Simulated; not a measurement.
# OBH3, r2SCAN: a self-consistent calculation at fixed positions

Program: an electronic-structure code (development build), plane waves with its own PAW datasets. The system is an isolated atom, molecule or cluster in a periodic box.

## Input

Lengths are in Å, energies in eV and positions fractional. Keys for the starting density, mixing and convergence are left out.

```yaml
crystal:
  lattice:
    - [10.059896, 0.0, 0.0]
    - [0.0, 11.816313, 0.0]
    - [0.0, 0.0, 12.039391]
  atoms:
    - { symbol: O, position: [0.473417938, 0.593215419, 0.538382662] }
    - { symbol: B, position: [0.507130225, 0.48658649, 0.483055017] }
    - { symbol: H, position: [0.524897448, 0.596952518, 0.604420599] }
    - { symbol: H, position: [0.506052595, 0.403047482, 0.538733395] }
    - { symbol: H, position: [0.526582062, 0.478955239, 0.395579401] }
kpoints:
  mp_grid: { grid: [1, 1, 1], shift: [0.0, 0.0, 0.0] }
magnetization:
  spin_polarized: false
scf:
  occupations: { method: gaussian, width: 0.0324 }
  lower_state_search: "off"
hamiltonian:
  pseudopotentials: { kind: paw }
  xc: r2scan
basis:
  ecutwfc: 500
```

## Result

- Free energy: -772.5485 eV per cell, -154.5097 eV per atom (its zero depends on the PAW datasets)
- Energy extrapolated to zero smearing: -772.5485 eV per cell
- Valence electrons: 12
- k-points at the start of the run: 1
- Spin: not polarised

Electrons near each atom are the smooth valence density's integral over a sphere (radii in Å: O 0.95, B 1.15, H 0.66). The spheres may overlap, only waves up to 11 Å⁻¹ are summed, and the values aren't ionic charges.

| Atom | Electrons |
|---|---|
| O 1 | 5.94 |
| B 2 | 3.65 |
| H 3 | 1.09 |
| H 4 | 0.81 |
| H 5 | 0.91 |

Long-wave Fourier components of the smooth valence density, as its integral over the cell times exp(-iG·r), in electrons:

| h k l | d, Å | Re | Im |
|---|---|---|---|
| 0 0 1 | 12.039 | -11.1 | 1.27 |
| 0 1 0 | 11.816 | -10.2 | 2.91 |
| 1 0 0 | 10.060 | -11.4 | -0.61 |
| 0 1 1 | 8.433 | 8.42 | -3.62 |
| 0 1 -1 | 8.433 | 10.4 | -1.83 |
| 1 0 1 | 7.720 | 10.8 | -0.59 |
| 1 0 -1 | 7.720 | 10.2 | 1.83 |
| 1 1 0 | 7.660 | 10.3 | -2.31 |
| 1 -1 0 | 7.660 | 9.14 | 3.22 |
| 1 1 1 | 6.463 | -8.83 | 3.08 |
| 1 1 -1 | 6.463 | -10.2 | 1.17 |
| 1 -1 1 | 6.463 | -9.62 | -2.31 |
| 1 -1 -1 | 6.463 | -7.18 | -3.82 |
| 0 0 2 | 6.020 | 8.65 | -2.41 |

This state isn't known to be the ground state.
